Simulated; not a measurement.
# IrFe, PBE: a self-consistent calculation at fixed positions

Program: an electronic-structure code (development build), plane waves with its own PAW datasets. The cell is a known structure type with other elements put in, then strained and with its atoms displaced. It was generated, and needn't be a real material.

## Input

Lengths are in Å, energies in eV and positions fractional. Keys for the starting density, mixing and convergence are left out.

```yaml
crystal:
  lattice:
    - [3.065801, 0.052812, 0.024967]
    - [0.052812, 3.072931, -0.030766]
    - [0.024967, -0.030766, 3.006227]
  atoms:
    - { symbol: Ir, position: [0.508974, 0.488766, 0.484169] }
    - { symbol: Fe, position: [0.985296, 0.003511, 0.018525] }
kpoints:
  mp_grid: { grid: [6, 6, 6], shift: [0.5, 0.5, 0.0] }
magnetization:
  spin_polarized: false
scf:
  occupations: { method: fermi_dirac }
  lower_state_search: "off"
hamiltonian:
  pseudopotentials: { kind: paw }
  xc: pbe
basis:
  ecutwfc: 420
```

## Result

- Free energy: -16414.7697 eV per cell, -8207.3848 eV per atom (its zero depends on the PAW datasets)
- Energy extrapolated to zero smearing: -16414.6601 eV per cell
- Valence electrons: 33
- k-points at the start of the run: 108
- Spin: not polarised

Electrons near each atom are the smooth valence density's integral over a sphere (radii in Å: Ir 1.40, Fe 1.40). The spheres may overlap, only waves up to 11 Å⁻¹ are summed, and the values aren't ionic charges.

| Atom | Electrons |
|---|---|
| Ir 1 | 15.89 |
| Fe 2 | 15.84 |

Long-wave Fourier components of the smooth valence density, as its integral over the cell times exp(-iG·r), in electrons:

| h k l | d, Å | Re | Im |
|---|---|---|---|
| 0 1 0 | 3.071 | 1.48 | -0.98 |
| 1 0 0 | 3.064 | 1.43 | 1.66 |
| 0 0 1 | 3.005 | 1.49 | -2.34 |
| 1 1 0 | 2.208 | 15.8 | 0.74 |
| 0 1 -1 | 2.171 | 15.5 | 0.66 |
| 1 0 1 | 2.164 | 15.5 | 0.06 |
| 1 -1 0 | 2.132 | 15.1 | 0.22 |
| 1 0 -1 | 2.128 | 14.9 | 0.86 |
| 0 1 1 | 2.126 | 15.0 | -0.16 |
| 1 1 -1 | 1.782 | 2.80 | 1.76 |
| 1 1 1 | 1.777 | 2.94 | -0.85 |
| 1 -1 1 | 1.761 | 2.93 | 0.11 |
| 1 -1 -1 | 1.718 | 2.88 | 2.54 |
| 0 2 0 | 1.536 | 9.20 | 0.16 |

This state isn't known to be the ground state.
